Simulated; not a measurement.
# Dy2H6O6, PBE: a self-consistent calculation at fixed positions

Program: an electronic-structure code (development build), plane waves with its own PAW datasets. The cell is disordered. It was generated, and needn't be a real material.

## Input

Lengths are in Å, energies in eV and positions fractional. Keys for the starting density, mixing and convergence are left out.

```yaml
crystal:
  lattice:
    - [4.817206, -0.625236, -0.466019]
    - [-0.397373, 5.19874, -0.21262]
    - [0.323157, 0.505317, 5.028825]
  atoms:
    - { symbol: Dy, position: [0.864551, 0.21757, 0.653616] }
    - { symbol: Dy, position: [0.255122, 0.77547, 0.944955] }
    - { symbol: H, position: [0.351348, 0.232895, 0.82544] }
    - { symbol: H, position: [0.772685, 0.770387, 0.81714] }
    - { symbol: H, position: [0.400416, 0.7375, 0.483633] }
    - { symbol: H, position: [0.159835, 0.590046, 0.443075] }
    - { symbol: H, position: [0.114536, 0.949518, 0.419113] }
    - { symbol: H, position: [0.69187, 0.818085, 0.28685] }
    - { symbol: O, position: [0.822837, 0.706866, 0.535002] }
    - { symbol: O, position: [0.600829, 0.145731, 0.190154] }
    - { symbol: O, position: [0.619977, 0.50017, 0.139649] }
    - { symbol: O, position: [0.932183, 0.029414, 0.189668] }
    - { symbol: O, position: [0.296968, 0.368119, 0.296533] }
    - { symbol: O, position: [0.922277, 0.363633, 0.149572] }
kpoints:
  mp_grid: { grid: [4, 4, 4], shift: [0.5, 0.5, 0.5] }
magnetization:
  spin_polarized: false
scf:
  occupations: { method: fermi_dirac }
  lower_state_search: "off"
hamiltonian:
  pseudopotentials: { kind: paw }
  xc: pbe
basis:
  ecutwfc: 420
```

## Result

- Free energy: -24684.5510 eV per cell, -1763.1822 eV per atom (its zero depends on the PAW datasets)
- Energy extrapolated to zero smearing: -24683.7467 eV per cell
- Valence electrons: 82
- k-points at the start of the run: 32
- Spin: not polarised

Electrons near each atom are the smooth valence density's integral over a sphere (radii in Å: Dy 1.40, H 0.66, O 0.95). The spheres may overlap, only waves up to 11 Å⁻¹ are summed, and the values aren't ionic charges.

| Atom | Electrons |
|---|---|
| Dy 1 | 17.75 |
| Dy 2 | 17.78 |
| H 3 | 0.60 |
| H 4 | 0.55 |
| H 5 | 0.56 |
| H 6 | 0.52 |
| H 7 | 0.48 |
| H 8 | 0.48 |
| O 9 | 5.47 |
| O 10 | 5.44 |
| O 11 | 5.40 |
| O 12 | 5.52 |
| O 13 | 5.38 |
| O 14 | 5.47 |

Long-wave Fourier components of the smooth valence density, as its integral over the cell times exp(-iG·r), in electrons:

| h k l | d, Å | Re | Im |
|---|---|---|---|
| 0 1 0 | 5.109 | 1.13 | -5.76 |
| 0 0 1 | 5.054 | 8.03 | -3.24 |
| 1 0 0 | 4.779 | 11.8 | 6.11 |
| 1 -1 0 | 3.894 | -15.7 | 8.73 |
| 0 1 1 | 3.679 | -3.27 | 17.3 |
| 1 0 -1 | 3.534 | -6.78 | -23.4 |
| 0 1 -1 | 3.513 | 4.67 | 7.27 |
| 1 0 1 | 3.414 | -7.44 | -7.97 |
| 1 1 0 | 3.191 | 23.2 | -5.75 |
| 1 -1 -1 | 3.184 | -7.21 | 5.51 |
| 1 -1 1 | 2.994 | -15.7 | -17.5 |
| 1 1 1 | 2.705 | 18.8 | 5.10 |
| 1 1 -1 | 2.691 | 3.32 | -10.1 |
| 0 2 0 | 2.554 | -20.0 | -0.48 |

This state isn't known to be the ground state.
